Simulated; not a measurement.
# Tl2Cl8Sm2, a composed functional: a self-consistent calculation at fixed positions

Program: an electronic-structure code (development build), plane waves with its own PAW datasets. The cell is a known structure type with other elements put in, then strained and with its atoms displaced. It was generated, and needn't be a real material.

## Input

Lengths are in Å, energies in eV and positions fractional. Keys for the starting density, mixing and convergence are left out.

```yaml
crystal:
  lattice:
    - [0.13181, 6.79685, -0.175322]
    - [7.086694, 0.13181, -0.060601]
    - [3.676637, 3.659278, -7.801036]
  atoms:
    - { symbol: Tl, position: [0.394982, 0.135446, 0.719942] }
    - { symbol: Tl, position: [0.635103, 0.877541, 0.271394] }
    - { symbol: Cl, position: [0.685145, 0.331915, 0.582558] }
    - { symbol: Cl, position: [0.852312, 0.714562, 0.076058] }
    - { symbol: Cl, position: [0.225648, 0.080944, 0.572767] }
    - { symbol: Cl, position: [0.559382, 0.221765, 0.062606] }
    - { symbol: Cl, position: [0.364387, 0.65461, 0.375419] }
    - { symbol: Cl, position: [0.065954, 0.276099, 0.92651] }
    - { symbol: Cl, position: [0.814045, 0.965888, 0.369207] }
    - { symbol: Cl, position: [0.49587, 0.791735, 0.904195] }
    - { symbol: Sm, position: [0.853451, 0.658852, 0.713206] }
    - { symbol: Sm, position: [0.092507, 0.337164, 0.297076] }
kpoints:
  mp_grid: { grid: [3, 3, 3], shift: [0.5, 0.0, 0.0] }
magnetization:
  spin_polarized: false
scf:
  occupations: { method: gaussian, width: 0.2382 }
  lower_state_search: "off"
hamiltonian:
  pseudopotentials: { kind: paw }
  xc:
    exchange: { pbe: { weight: 1.0, kappa: 1.024, mu: 0.2113 } }
    correlation: { pbe: { weight: 1.0, beta: 0.0898 } }
basis:
  ecutwfc: 420
```

## Result

- Free energy: -47916.0189 eV per cell, -3993.0016 eV per atom (its zero depends on the PAW datasets)
- Energy extrapolated to zero smearing: -47915.1051 eV per cell
- Valence electrons: 114
- k-points at the start of the run: 14
- Spin: not polarised

Electrons near each atom are the smooth valence density's integral over a sphere (radii in Å: Tl 1.40, Cl 1.28, Sm 1.40). The spheres may overlap, only waves up to 11 Å⁻¹ are summed, and the values aren't ionic charges.

| Atom | Electrons |
|---|---|
| Tl 1 | 11.87 |
| Tl 2 | 11.99 |
| Cl 3 | 6.61 |
| Cl 4 | 6.23 |
| Cl 5 | 6.35 |
| Cl 6 | 6.20 |
| Cl 7 | 6.50 |
| Cl 8 | 6.19 |
| Cl 9 | 6.57 |
| Cl 10 | 6.25 |
| Sm 11 | 13.61 |
| Sm 12 | 13.61 |

Long-wave Fourier components of the smooth valence density, as its integral over the cell times exp(-iG·r), in electrons:

| h k l | d, Å | Re | Im |
|---|---|---|---|
| 0 0 1 | 7.675 | -8.24 | -1.84 |
| 0 1 1 | 6.470 | -0.29 | 1.91 |
| 0 1 0 | 6.392 | 6.10 | -3.08 |
| 1 0 1 | 6.327 | 0.35 | -0.35 |
| 1 0 0 | 6.094 | -2.16 | 9.60 |
| 1 1 1 | 4.994 | 1.54 | -2.84 |
| 1 -1 0 | 4.811 | 6.75 | 3.37 |
| 1 1 2 | 4.282 | 41.4 | 0.77 |
| 1 0 2 | 4.189 | 6.62 | -0.07 |
| 0 1 2 | 4.179 | -6.04 | -5.36 |
| 1 -1 1 | 4.123 | 38.1 | 1.70 |
| 0 1 -1 | 4.117 | -3.12 | 3.81 |
| 1 1 0 | 4.096 | -37.1 | -4.64 |
| 1 -1 -1 | 4.031 | -40.9 | 1.03 |

This state isn't known to be the ground state.
